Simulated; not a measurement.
# Al2B2O6, PBE: a self-consistent calculation at fixed positions

Program: an electronic-structure code (development build), plane waves with its own PAW datasets. The cell matches entry 9011180 of the Crystallography Open Database, at 1.039 times its volume per atom.

## Input

Lengths are in Å, energies in eV and positions fractional. Keys for the starting density, mixing and convergence are left out.

```yaml
crystal:
  lattice:
    - [4.520955, 0.0, 0.0]
    - [-2.260478, 3.915268, 0.0]
    - [-2.260478, 1.305089, 4.640334]
  atoms:
    - { symbol: Al, position: [0.0, 0.0, 0.0] }
    - { symbol: Al, position: [0.5, 0.5, 0.5] }
    - { symbol: B, position: [0.25, 0.75, 0.75] }
    - { symbol: B, position: [0.75, 0.25, 0.25] }
    - { symbol: O, position: [0.94093, 0.75, 0.75] }
    - { symbol: O, position: [0.25, 0.44093, 0.75] }
    - { symbol: O, position: [0.55907, 0.05907, 0.75] }
    - { symbol: O, position: [0.05907, 0.25, 0.25] }
    - { symbol: O, position: [0.75, 0.55907, 0.25] }
    - { symbol: O, position: [0.44093, 0.94093, 0.25] }
kpoints:
  mp_grid: { grid: [5, 5, 4], shift: [0.5, 0.5, 0.5] }
magnetization:
  spin_polarized: false
scf:
  occupations: { method: fermi_dirac }
  lower_state_search: "off"
hamiltonian:
  pseudopotentials: { kind: paw }
  xc: pbe
basis:
  ecutwfc: 420
```

## Result

- Free energy: -4803.4333 eV per cell, -480.3433 eV per atom (its zero depends on the PAW datasets)
- Energy extrapolated to zero smearing: -4803.4333 eV per cell
- Valence electrons: 48
- k-points at the start of the run: 30
- Spin: not polarised

Electrons near each atom are the smooth valence density's integral over a sphere (radii in Å: Al 1.40, B 1.15, O 0.95). The spheres may overlap, only waves up to 11 Å⁻¹ are summed, and the values aren't ionic charges.

| Atom | Electrons |
|---|---|
| Al 1 | 3.31 |
| Al 2 | 3.31 |
| B 3 | 5.07 |
| B 4 | 5.07 |
| O 5 | 5.95 |
| O 6 | 5.95 |
| O 7 | 5.95 |
| O 8 | 5.95 |
| O 9 | 5.95 |
| O 10 | 5.95 |

Long-wave Fourier components of the smooth valence density, as its integral over the cell times exp(-iG·r), in electrons:

| h k l | d, Å | Re | Im |
|---|---|---|---|
| 0 1 1 | 3.413 | -4.09 | 0.00 |
| 1 0 -1 | 3.413 | -4.09 | 0.00 |
| 1 -1 0 | 3.413 | -4.09 | 0.00 |
| 1 0 1 | 2.601 | 4.38 | 0.00 |
| 0 1 -1 | 2.601 | 4.38 | 0.00 |
| 1 -1 -2 | 2.601 | 4.38 | 0.00 |
| 0 0 2 | 2.320 | -23.5 | 0.00 |
| 1 1 0 | 2.260 | -9.16 | 0.00 |
| 1 -2 -1 | 2.260 | -9.16 | 0.00 |
| 2 -1 -1 | 2.260 | -9.16 | 0.00 |
| 1 1 1 | 2.032 | -16.0 | 0.00 |
| 1 1 -1 | 2.032 | 16.0 | 0.00 |
| 1 -2 0 | 2.032 | -16.0 | 0.00 |
| 1 -2 -2 | 2.032 | 16.0 | 0.00 |

This state isn't known to be the ground state.
